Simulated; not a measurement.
# Pt2F8, a composed functional: a self-consistent calculation at fixed positions

Program: an electronic-structure code (development build), plane waves with its own PAW datasets. The cell is strained, with displaced atoms. It was generated, and needn't be a real material.

## Input

Lengths are in Å, energies in eV and positions fractional. Keys for the starting density, mixing and convergence are left out.

```yaml
crystal:
  lattice:
    - [0.00279, 4.685357, 2.848225]
    - [-0.008459, -4.697066, 2.867256]
    - [4.843991, 0.011664, -2.862499]
  atoms:
    - { symbol: Pt, position: [0.005779, 0.012844, 0.008719] }
    - { symbol: Pt, position: [0.750544, 0.249677, 0.493706] }
    - { symbol: F, position: [0.269182, 0.003348, 0.317348] }
    - { symbol: F, position: [0.689596, 0.963227, 0.680771] }
    - { symbol: F, position: [0.713403, 0.943931, 0.179616] }
    - { symbol: F, position: [0.746507, 0.519165, 0.809663] }
    - { symbol: F, position: [0.773965, 0.499302, 0.323637] }
    - { symbol: F, position: [0.183537, 0.447863, 0.677477] }
    - { symbol: F, position: [0.206322, 0.415254, 0.179432] }
    - { symbol: F, position: [0.235881, 0.011248, 0.823672] }
kpoints:
  mp_grid: { grid: [4, 4, 4], shift: [0.5, 0.5, 0.0] }
magnetization:
  spin_polarized: false
scf:
  occupations: { method: fermi_dirac }
  lower_state_search: "off"
hamiltonian:
  pseudopotentials: { kind: paw }
  xc: { exchange: { pbe: 0.44, rpw86: 0.56 }, correlation: pbe }
basis:
  ecutwfc: 420
```

## Result

- Free energy: -31621.3236 eV per cell, -3162.1324 eV per atom (its zero depends on the PAW datasets)
- Energy extrapolated to zero smearing: -31621.3227 eV per cell
- Valence electrons: 92
- k-points at the start of the run: 32
- Spin: not polarised

Electrons near each atom are the smooth valence density's integral over a sphere (radii in Å: Pt 1.40, F 0.96). The spheres may overlap, only waves up to 11 Å⁻¹ are summed, and the values aren't ionic charges.

| Atom | Electrons |
|---|---|
| Pt 1 | 17.66 |
| Pt 2 | 17.35 |
| F 3 | 6.68 |
| F 4 | 6.67 |
| F 5 | 6.71 |
| F 6 | 6.67 |
| F 7 | 6.70 |
| F 8 | 6.66 |
| F 9 | 6.78 |
| F 10 | 6.72 |

Long-wave Fourier components of the smooth valence density, as the integral over the cell of the density times exp(-iG·r), in electrons:

| h k l | d, Å | Re | Im |
|---|---|---|---|
| 0 0 1 | 4.841 | -0.33 | -1.18 |
| 1 -1 0 | 4.691 | 1.16 | 0.57 |
| 0 1 -1 | 4.370 | 15.9 | 13.5 |
| 0 1 0 | 4.360 | 14.0 | -16.1 |
| 1 0 -1 | 4.353 | 13.2 | -14.0 |
| 1 0 0 | 4.351 | 14.6 | 13.0 |
| 1 -1 1 | 3.373 | 25.9 | 0.13 |
| 1 -1 -1 | 3.365 | 25.9 | 1.08 |
| 1 1 -1 | 2.858 | 0.40 | -1.17 |
| 0 1 -2 | 2.697 | 9.75 | -8.71 |
| 1 0 -2 | 2.691 | 9.56 | 9.55 |
| 1 0 1 | 2.690 | 9.56 | -10.8 |
| 0 1 1 | 2.690 | 9.17 | 7.82 |
| 1 -2 1 | 2.646 | 9.14 | 9.83 |

This state isn't known to be the ground state.
